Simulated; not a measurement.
# As4B2Rb6, PBE: a self-consistent calculation at fixed positions

Program: an electronic-structure code (development build), plane waves with its own PAW datasets. The cell is strained, with displaced atoms. It was generated, and needn't be a real material.

## Input

Lengths are in Å, energies in eV and positions fractional. Keys for the starting density, mixing and convergence are left out.

```yaml
crystal:
  lattice:
    - [4.905515, 4.768283, 0.072531]
    - [4.701244, -4.556893, -0.087844]
    - [3.425571, -0.077851, -8.993753]
  atoms:
    - { symbol: As, position: [0.110824, 0.663148, 0.635833] }
    - { symbol: As, position: [0.340376, 0.937152, 0.840804] }
    - { symbol: As, position: [0.9101, 0.379763, 0.335786] }
    - { symbol: As, position: [0.65649, 0.070101, 0.141856] }
    - { symbol: B, position: [0.210953, 0.770402, 0.773061] }
    - { symbol: B, position: [0.775181, 0.187006, 0.249198] }
    - { symbol: Rb, position: [0.133691, 0.838354, 0.241971] }
    - { symbol: Rb, position: [0.853201, 0.16914, 0.754118] }
    - { symbol: Rb, position: [0.34588, 0.274518, 0.533201] }
    - { symbol: Rb, position: [0.752488, 0.649101, 0.982756] }
    - { symbol: Rb, position: [0.660354, 0.745194, 0.480943] }
    - { symbol: Rb, position: [0.2425, 0.353037, 0.012288] }
kpoints:
  mp_grid: { grid: [3, 3, 2], shift: [0.0, 0.0, 0.0] }
magnetization:
  spin_polarized: false
scf:
  occupations: { method: fermi_dirac }
  lower_state_search: "off"
hamiltonian:
  pseudopotentials: { kind: paw }
  xc: pbe
basis:
  ecutwfc: 420
```

## Result

- Free energy: -39343.1596 eV per cell, -3278.5966 eV per atom (its zero depends on the PAW datasets)
- Energy extrapolated to zero smearing: -39343.1593 eV per cell
- Valence electrons: 120
- k-points at the start of the run: 10
- Spin: not polarised

Electrons near each atom are the smooth valence density's integral over a sphere (radii in Å: As 1.40, B 1.15, Rb 1.40). The spheres may overlap, only waves up to 11 Å⁻¹ are summed, and the values aren't ionic charges.

| Atom | Electrons |
|---|---|
| As 1 | 14.22 |
| As 2 | 14.40 |
| As 3 | 14.10 |
| As 4 | 14.36 |
| B 5 | 3.07 |
| B 6 | 2.90 |
| Rb 7 | 7.48 |
| Rb 8 | 7.46 |
| Rb 9 | 7.49 |
| Rb 10 | 7.47 |
| Rb 11 | 7.48 |
| Rb 12 | 7.47 |

Long-wave Fourier components of the smooth valence density, as the integral over the cell of the density times exp(-iG·r), in electrons:

| h k l | d, Å | Re | Im |
|---|---|---|---|
| 0 0 1 | 8.984 | 1.10 | 0.32 |
| 1 0 0 | 6.637 | 10.1 | -1.04 |
| 0 1 0 | 6.293 | 6.68 | 1.90 |
| 1 0 1 | 6.085 | 13.1 | -0.70 |
| 0 1 1 | 5.985 | 0.35 | -0.36 |
| 1 0 -1 | 4.813 | -37.1 | 4.78 |
| 1 1 1 | 4.747 | -0.01 | 1.80 |
| 1 -1 0 | 4.657 | -33.1 | -1.61 |
| 0 1 -1 | 4.595 | 32.8 | -5.83 |
| 0 0 2 | 4.492 | -8.25 | -2.64 |
| 1 1 0 | 4.481 | -8.62 | 1.82 |
| 0 1 2 | 4.250 | -13.5 | 0.09 |
| 1 0 2 | 4.222 | -15.4 | 0.94 |
| 1 -1 -1 | 4.194 | -7.74 | 0.07 |

This state isn't known to be the ground state.
